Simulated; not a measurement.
# CH4, r2SCAN: a self-consistent calculation at fixed positions

Program: an electronic-structure code (development build), plane waves with its own PAW datasets. The system is an isolated atom, molecule or cluster in a periodic box.

## Input

Lengths are in Å, energies in eV and positions fractional. Keys for the starting density, mixing and convergence are left out.

```yaml
crystal:
  lattice:
    - [9.388223, 0.0, 0.0]
    - [0.0, 9.518513, 0.0]
    - [0.0, 0.0, 9.687846]
  atoms:
    - { symbol: C, position: [0.525533058, 0.5208872, 0.493758163] }
    - { symbol: H, position: [0.422640378, 0.513969058, 0.46850704] }
    - { symbol: H, position: [0.577187685, 0.416855254, 0.499893607] }
    - { symbol: H, position: [0.536534465, 0.583144746, 0.590430907] }
    - { symbol: H, position: [0.577359622, 0.577822501, 0.409569093] }
kpoints:
  mp_grid: { grid: [1, 1, 1], shift: [0.0, 0.0, 0.0] }
magnetization:
  spin_polarized: false
scf:
  occupations: { method: fermi_dirac }
  lower_state_search: "off"
hamiltonian:
  pseudopotentials: { kind: paw }
  xc: r2scan
basis:
  ecutwfc: 500
```

## Result

- Free energy: -316.5016 eV per cell, -63.3003 eV per atom (its zero depends on the PAW datasets)
- Energy extrapolated to zero smearing: -316.5016 eV per cell
- Valence electrons: 8
- k-points at the start of the run: 1
- Spin: not polarised

Electrons near each atom are the smooth valence density's integral over a sphere (radii in Å: C 1.06, H 0.66). The spheres may overlap, only waves up to 11 Å⁻¹ are summed, and the values aren't ionic charges.

| Atom | Electrons |
|---|---|
| C 1 | 4.67 |
| H 2 | 1.00 |
| H 3 | 0.86 |
| H 4 | 0.85 |
| H 5 | 0.87 |

Long-wave Fourier components of the smooth valence density, as its integral over the cell times exp(-iG·r), in electrons:

| h k l | d, Å | Re | Im |
|---|---|---|---|
| 0 0 1 | 9.688 | -7.33 | -0.33 |
| 0 1 0 | 9.518 | -7.24 | 1.03 |
| 1 0 0 | 9.388 | -7.22 | 1.27 |
| 0 1 1 | 6.790 | 6.67 | -0.54 |
| 0 1 -1 | 6.790 | 6.62 | -1.17 |
| 1 0 1 | 6.742 | 6.68 | -0.87 |
| 1 0 -1 | 6.742 | 6.56 | -1.38 |
| 1 1 0 | 6.684 | 6.40 | -2.03 |
| 1 -1 0 | 6.684 | 6.68 | -0.14 |
| 1 1 1 | 5.502 | -5.97 | 1.55 |
| 1 1 -1 | 5.502 | -5.87 | 1.97 |
| 1 -1 1 | 5.502 | -6.15 | -0.13 |
| 1 -1 -1 | 5.502 | -6.07 | 0.46 |
| 0 0 2 | 4.844 | 5.65 | 0.57 |

This state isn't known to be the ground state.
